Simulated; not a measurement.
# TeOH2S3, r2SCAN: a self-consistent calculation at fixed positions

Program: an electronic-structure code (development build), plane waves with its own PAW datasets. The system is an isolated atom, molecule or cluster in a periodic box.

## Input

Lengths are in Å, energies in eV and positions fractional. Keys for the starting density, mixing and convergence are left out.

```yaml
crystal:
  lattice:
    - [15.056632, 0.0, 0.0]
    - [0.0, 15.056632, 0.0]
    - [0.0, 0.0, 15.056632]
  atoms:
    - { symbol: Te, position: [0.5, 0.5, 0.5] }
    - { symbol: O, position: [0.624370561, 0.5, 0.5] }
    - { symbol: H, position: [0.663024623, 0.5, 0.55153875] }
    - { symbol: H, position: [0.663024623, 0.5, 0.44846125] }
    - { symbol: S, position: [0.5, 0.648527686, 0.5] }
    - { symbol: S, position: [0.351472314, 0.5, 0.5] }
    - { symbol: S, position: [0.5, 0.351472314, 0.5] }
kpoints:
  mp_grid: { grid: [1, 1, 1], shift: [0.0, 0.0, 0.0] }
magnetization:
  spin_polarized: false
scf:
  occupations: { method: cold, width: 0.1075 }
  lower_state_search: "off"
hamiltonian:
  pseudopotentials: { kind: paw }
  xc: r2scan
basis:
  ecutwfc: 500
```

## Result

- Free energy: -10305.7085 eV per cell, -1472.2441 eV per atom (its zero depends on the PAW datasets)
- Energy extrapolated to zero smearing: -10305.7103 eV per cell
- Valence electrons: 42
- k-points at the start of the run: 1
- Spin: not polarised

Electrons near each atom are the smooth valence density's integral over a sphere (radii in Å: Te 1.40, O 0.95, H 0.66, S 1.32). The spheres may overlap, only waves up to 11 Å⁻¹ are summed, and the values aren't ionic charges.

| Atom | Electrons |
|---|---|
| Te 1 | 14.75 |
| O 2 | 6.17 |
| H 3 | 1.01 |
| H 4 | 1.01 |
| S 5 | 5.27 |
| S 6 | 5.30 |
| S 7 | 5.27 |

Long-wave Fourier components of the smooth valence density, as its integral over the cell times exp(-iG·r), in electrons:

| h k l | d, Å | Re | Im |
|---|---|---|---|
| 0 0 1 | 15.057 | -40.8 | 0.00 |
| 0 1 0 | 15.057 | -35.9 | 0.00 |
| 1 0 0 | 15.057 | -35.9 | 0.63 |
| 0 1 1 | 10.647 | 34.9 | 0.00 |
| 0 1 -1 | 10.647 | 34.9 | 0.00 |
| 1 0 1 | 10.647 | 34.9 | -0.68 |
| 1 0 -1 | 10.647 | 34.9 | -0.68 |
| 1 1 0 | 10.647 | 30.3 | -0.66 |
| 1 -1 0 | 10.647 | 30.3 | -0.66 |
| 1 1 1 | 8.693 | -29.4 | 0.71 |
| 1 1 -1 | 8.693 | -29.4 | 0.71 |
| 1 -1 1 | 8.693 | -29.4 | 0.71 |
| 1 -1 -1 | 8.693 | -29.4 | 0.71 |
| 0 0 2 | 7.528 | 37.4 | 0.00 |

This state isn't known to be the ground state.
